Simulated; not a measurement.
# Mo2C3Er2, PBE: a self-consistent calculation at fixed positions

Program: an electronic-structure code (development build), plane waves with its own PAW datasets. The cell matches entry 1521829 of the Crystallography Open Database, at 0.961 times its volume per atom.

## Input

Lengths are in Å, energies in eV and positions fractional. Keys for the starting density, mixing and convergence are left out.

```yaml
crystal:
  lattice:
    - [5.70298933, 1.63249858, 0.0]
    - [5.70298933, -1.63249858, 0.0]
    - [2.01880593, 0.0, -5.18330141]
  atoms:
    - { symbol: Mo, position: [0.1516, 0.1516, 0.6722], spin: 2.0 }
    - { symbol: Mo, position: [0.8484, 0.8484, 0.3278], spin: -2.0 }
    - { symbol: C, position: [0.0, 0.0, 0.0] }
    - { symbol: Er, position: [0.3896, 0.3896, 0.8278], spin: 3.0 }
    - { symbol: Er, position: [0.6104, 0.6104, 0.1722], spin: -3.0 }
    - { symbol: C, position: [0.7511, 0.7511, 0.7382] }
    - { symbol: C, position: [0.2489, 0.2489, 0.2618] }
kpoints:
  mp_grid: { grid: [6, 6, 4], shift: [0.0, 0.0, 0.5] }
magnetization:
  spin_polarized: true
scf:
  occupations: { method: cold, width: 0.0395 }
hamiltonian:
  pseudopotentials: { kind: paw }
  xc: pbe
basis:
  ecutwfc: 420
```

## Result

- Free energy: -34841.0368 eV per cell, -4977.2910 eV per atom (its zero depends on the PAW datasets)
- Energy extrapolated to zero smearing: -34841.0365 eV per cell
- Valence electrons: 84
- k-points at the start of the run: 42
- Spin: collinear
- Total spin moment of the cell: about 0.0 μB

Electrons near each atom are the smooth valence density's integral over a sphere (radii in Å: Mo 1.40, C 1.06, Er 1.40). The spheres may overlap, only waves up to 11 Å⁻¹ are summed, and the values aren't ionic charges. The spin moments are the program's own, from other spheres that don't overlap.

| Atom | Electrons | Spin moment, μB |
|---|---|---|
| Mo 1 | 13.14 | 0.00 |
| Mo 2 | 13.14 | 0.00 |
| C 3 | 4.00 | 0.00 |
| Er 4 | 20.19 | 2.75 |
| Er 5 | 20.19 | -2.75 |
| C 6 | 3.98 | 0.01 |
| C 7 | 3.98 | -0.01 |

Long-wave Fourier components of the smooth valence density, as its integral over the cell times exp(-iG·r), in electrons:

| h k l | d, Å | Re | Im |
|---|---|---|---|
| 1 1 0 | 5.314 | -4.02 | 0.00 |
| 0 0 1 | 5.183 | 9.96 | 0.00 |
| 1 1 1 | 4.648 | -3.43 | 0.00 |
| 1 1 -1 | 3.179 | 20.5 | 0.00 |
| 0 1 0 | 3.121 | -10.9 | 0.00 |
| 1 0 0 | 3.121 | -10.9 | 0.00 |
| 2 2 1 | 2.815 | -21.4 | 0.00 |
| 0 1 1 | 2.809 | 9.79 | 0.00 |
| 1 0 1 | 2.809 | 9.79 | 0.00 |
| 1 1 2 | 2.757 | -26.8 | 0.00 |
| 2 2 0 | 2.657 | -29.0 | 0.00 |
| 0 0 2 | 2.592 | -23.7 | 0.00 |
| 0 1 -1 | 2.556 | -30.6 | 0.00 |
| 1 0 -1 | 2.556 | -30.6 | 0.00 |

This state isn't known to be the ground state. An open f shell has many self-consistent states, and a run often ends in a higher one.
